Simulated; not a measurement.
# Cu3NbS4, PBE: a self-consistent calculation at fixed positions

Program: an electronic-structure code (development build), plane waves with its own PAW datasets. The cell is strained, with displaced atoms. It was generated, and needn't be a real material.

## Input

Lengths are in Å, energies in eV and positions fractional. Keys for the starting density, mixing and convergence are left out.

```yaml
crystal:
  lattice:
    - [5.453161, -0.055411, -0.005519]
    - [-0.055411, 5.523382, 0.063663]
    - [-0.005519, 0.063663, 5.521381]
  atoms:
    - { symbol: Cu, position: [0.485537, 0.005726, 0.981537] }
    - { symbol: Cu, position: [0.001116, 0.506873, 0.986958] }
    - { symbol: Cu, position: [0.007531, 0.983501, 0.512088] }
    - { symbol: Nb, position: [0.986207, 0.989812, 0.00201] }
    - { symbol: S, position: [0.26164, 0.259906, 0.240109] }
    - { symbol: S, position: [0.252249, 0.768691, 0.75691] }
    - { symbol: S, position: [0.763961, 0.748672, 0.251285] }
    - { symbol: S, position: [0.754779, 0.268989, 0.766206] }
kpoints:
  mp_grid: { grid: [4, 3, 3], shift: [0.0, 0.5, 0.0] }
magnetization:
  spin_polarized: false
scf:
  occupations: { method: gaussian, width: 0.0235 }
  lower_state_search: "off"
hamiltonian:
  pseudopotentials: { kind: paw }
  xc: pbe
basis:
  ecutwfc: 420
```

## Result

- Free energy: -28040.4858 eV per cell, -3505.0607 eV per atom (its zero depends on the PAW datasets)
- Energy extrapolated to zero smearing: -28040.4858 eV per cell
- Valence electrons: 94
- k-points at the start of the run: 19
- Spin: not polarised

Electrons near each atom are the smooth valence density's integral over a sphere (radii in Å: Cu 1.40, Nb 1.40, S 1.32). The spheres may overlap, only waves up to 11 Å⁻¹ are summed, and the values aren't ionic charges.

| Atom | Electrons |
|---|---|
| Cu 1 | 18.78 |
| Cu 2 | 18.79 |
| Cu 3 | 18.66 |
| Nb 4 | 11.68 |
| S 5 | 5.31 |
| S 6 | 5.53 |
| S 7 | 5.47 |
| S 8 | 5.42 |

Long-wave Fourier components of the smooth valence density, as the integral over the cell of the density times exp(-iG·r), in electrons:

| h k l | d, Å | Re | Im |
|---|---|---|---|
| 0 1 0 | 5.521 | 27.3 | 2.55 |
| 0 0 1 | 5.520 | 28.5 | 4.59 |
| 1 0 0 | 5.452 | 27.8 | -1.65 |
| 0 1 1 | 3.950 | -7.51 | 0.46 |
| 1 -1 0 | 3.919 | -7.47 | -5.96 |
| 1 0 -1 | 3.882 | -7.57 | -0.67 |
| 1 0 1 | 3.876 | -7.05 | 0.49 |
| 0 1 -1 | 3.860 | -7.34 | -3.34 |
| 1 1 0 | 3.841 | -7.59 | 1.88 |
| 1 -1 -1 | 3.223 | -38.1 | 13.5 |
| 1 1 1 | 3.175 | -35.7 | 9.56 |
| 1 -1 1 | 3.170 | -36.6 | -13.3 |
| 1 1 -1 | 3.131 | -38.3 | -9.07 |
| 0 2 0 | 2.761 | 38.9 | 2.77 |

This state isn't known to be the ground state.
